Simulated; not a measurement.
# Hg4Rb4, PBE: a self-consistent calculation at fixed positions

Program: an electronic-structure code (development build), plane waves with its own PAW datasets. The cell is a known structure type with other elements put in, then strained and with its atoms displaced. It was generated, and needn't be a real material.

## Input

Lengths are in Å, energies in eV and positions fractional. Keys for the starting density, mixing and convergence are left out.

```yaml
crystal:
  lattice:
    - [6.64596, -0.003272, 0.033511]
    - [-0.335196, 6.785643, 0.006985]
    - [-1.42992, -2.029432, 6.737285]
  atoms:
    - { symbol: Hg, position: [0.224195, 0.123554, 0.288902] }
    - { symbol: Hg, position: [0.824827, 0.877391, 0.701045] }
    - { symbol: Rb, position: [0.676557, 0.796853, 0.177113] }
    - { symbol: Rb, position: [0.337211, 0.205541, 0.840513] }
    - { symbol: Hg, position: [0.895585, 0.308312, 0.069506] }
    - { symbol: Hg, position: [0.129726, 0.668877, 0.964278] }
    - { symbol: Rb, position: [0.223951, 0.63742, 0.502217] }
    - { symbol: Rb, position: [0.686115, 0.331519, 0.484337] }
kpoints:
  mp_grid: { grid: [3, 3, 3], shift: [0.0, 0.5, 0.0] }
magnetization:
  spin_polarized: false
scf:
  occupations: { method: fermi_dirac }
  lower_state_search: "off"
hamiltonian:
  pseudopotentials: { kind: paw }
  xc: pbe
basis:
  ecutwfc: 420
```

## Result

- Free energy: -68324.4233 eV per cell, -8540.5529 eV per atom (its zero depends on the PAW datasets)
- Energy extrapolated to zero smearing: -68324.3524 eV per cell
- Valence electrons: 116
- k-points at the start of the run: 14
- Spin: not polarised

Electrons near each atom are the smooth valence density's integral over a sphere (radii in Å: Hg 1.40, Rb 1.40). The spheres may overlap, only waves up to 11 Å⁻¹ are summed, and the values aren't ionic charges.

| Atom | Electrons |
|---|---|
| Hg 1 | 18.57 |
| Hg 2 | 18.53 |
| Rb 3 | 7.46 |
| Rb 4 | 7.47 |
| Hg 5 | 18.55 |
| Hg 6 | 18.54 |
| Rb 7 | 7.48 |
| Rb 8 | 7.48 |

Long-wave Fourier components of the smooth valence density, as its integral over the cell times exp(-iG·r), in electrons:

| h k l | d, Å | Re | Im |
|---|---|---|---|
| 0 0 1 | 6.747 | 16.7 | -4.97 |
| 0 1 0 | 6.500 | 6.32 | -2.02 |
| 1 0 0 | 6.481 | 28.9 | -4.01 |
| 0 1 -1 | 5.543 | 11.7 | -1.22 |
| 1 0 -1 | 5.279 | 31.7 | -4.77 |
| 1 -1 0 | 4.861 | -1.67 | -1.88 |
| 1 1 -1 | 4.401 | 36.3 | -7.43 |
| 1 1 0 | 4.359 | -6.48 | 6.56 |
| 1 0 1 | 4.239 | 5.10 | -1.40 |
| 0 1 1 | 4.127 | -31.3 | 0.11 |
| 1 -1 1 | 4.046 | -24.4 | 9.11 |
| 1 -1 -1 | 3.849 | -18.4 | 1.36 |
| 0 1 -2 | 3.423 | -36.7 | 2.46 |
| 0 0 2 | 3.373 | 2.41 | -4.67 |

This state isn't known to be the ground state.
